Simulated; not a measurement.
# C2O4, PBE: a self-consistent calculation at fixed positions

Program: an electronic-structure code (development build), plane waves with its own PAW datasets. The cell is strained, with displaced atoms. It was generated, and needn't be a real material.

## Input

Lengths are in Å, energies in eV and positions fractional. Keys for the starting density, mixing and convergence are left out.

```yaml
crystal:
  lattice:
    - [3.502162, -3.0e-06, -0.001722]
    - [-3.0e-06, 3.507442, 0.000274]
    - [-0.002011, 0.00032, 4.094426]
  atoms:
    - { symbol: C, position: [0.989074, 0.012692, 0.002189] }
    - { symbol: C, position: [0.48134, 0.499004, 0.496425] }
    - { symbol: O, position: [0.225029, 0.223699, 0.002562] }
    - { symbol: O, position: [0.259025, 0.742101, 0.508288] }
    - { symbol: O, position: [0.779163, 0.752951, 0.991283] }
    - { symbol: O, position: [0.7388, 0.277861, 0.506831] }
kpoints:
  mp_grid: { grid: [5, 5, 5], shift: [0.5, 0.0, 0.0] }
magnetization:
  spin_polarized: false
scf:
  occupations: { method: fermi_dirac }
  lower_state_search: "off"
hamiltonian:
  pseudopotentials: { kind: paw }
  xc: pbe
basis:
  ecutwfc: 420
```

## Result

- Free energy: -2767.2687 eV per cell, -461.2115 eV per atom (its zero depends on the PAW datasets)
- Energy extrapolated to zero smearing: -2767.2687 eV per cell
- Valence electrons: 32
- k-points at the start of the run: 63
- Spin: not polarised

Electrons near each atom are the smooth valence density's integral over a sphere (radii in Å: C 1.06, O 0.95). The spheres may overlap, only waves up to 11 Å⁻¹ are summed, and the values aren't ionic charges.

| Atom | Electrons |
|---|---|
| C 1 | 6.30 |
| C 2 | 5.93 |
| O 3 | 6.16 |
| O 4 | 6.06 |
| O 5 | 6.05 |
| O 6 | 6.01 |

Long-wave Fourier components of the smooth valence density, as its integral over the cell times exp(-iG·r), in electrons:

| h k l | d, Å | Re | Im |
|---|---|---|---|
| 0 0 1 | 4.094 | 0.03 | 0.58 |
| 0 1 0 | 3.507 | -0.19 | -0.03 |
| 1 0 0 | 3.502 | 1.03 | -0.11 |
| 0 1 1 | 2.664 | 4.91 | -0.17 |
| 0 1 -1 | 2.663 | 5.56 | -0.10 |
| 1 0 -1 | 2.663 | 5.71 | 0.26 |
| 1 0 1 | 2.660 | 5.21 | 0.29 |
| 1 -1 0 | 2.478 | 3.23 | -0.77 |
| 1 1 0 | 2.478 | 3.37 | -0.70 |
| 1 -1 -1 | 2.121 | 12.9 | 0.14 |
| 1 1 -1 | 2.121 | -12.8 | -0.35 |
| 1 1 1 | 2.120 | -12.9 | -0.06 |
| 1 -1 1 | 2.119 | 13.0 | -0.29 |
| 0 0 2 | 2.047 | 14.9 | -0.33 |

This state isn't known to be the ground state.
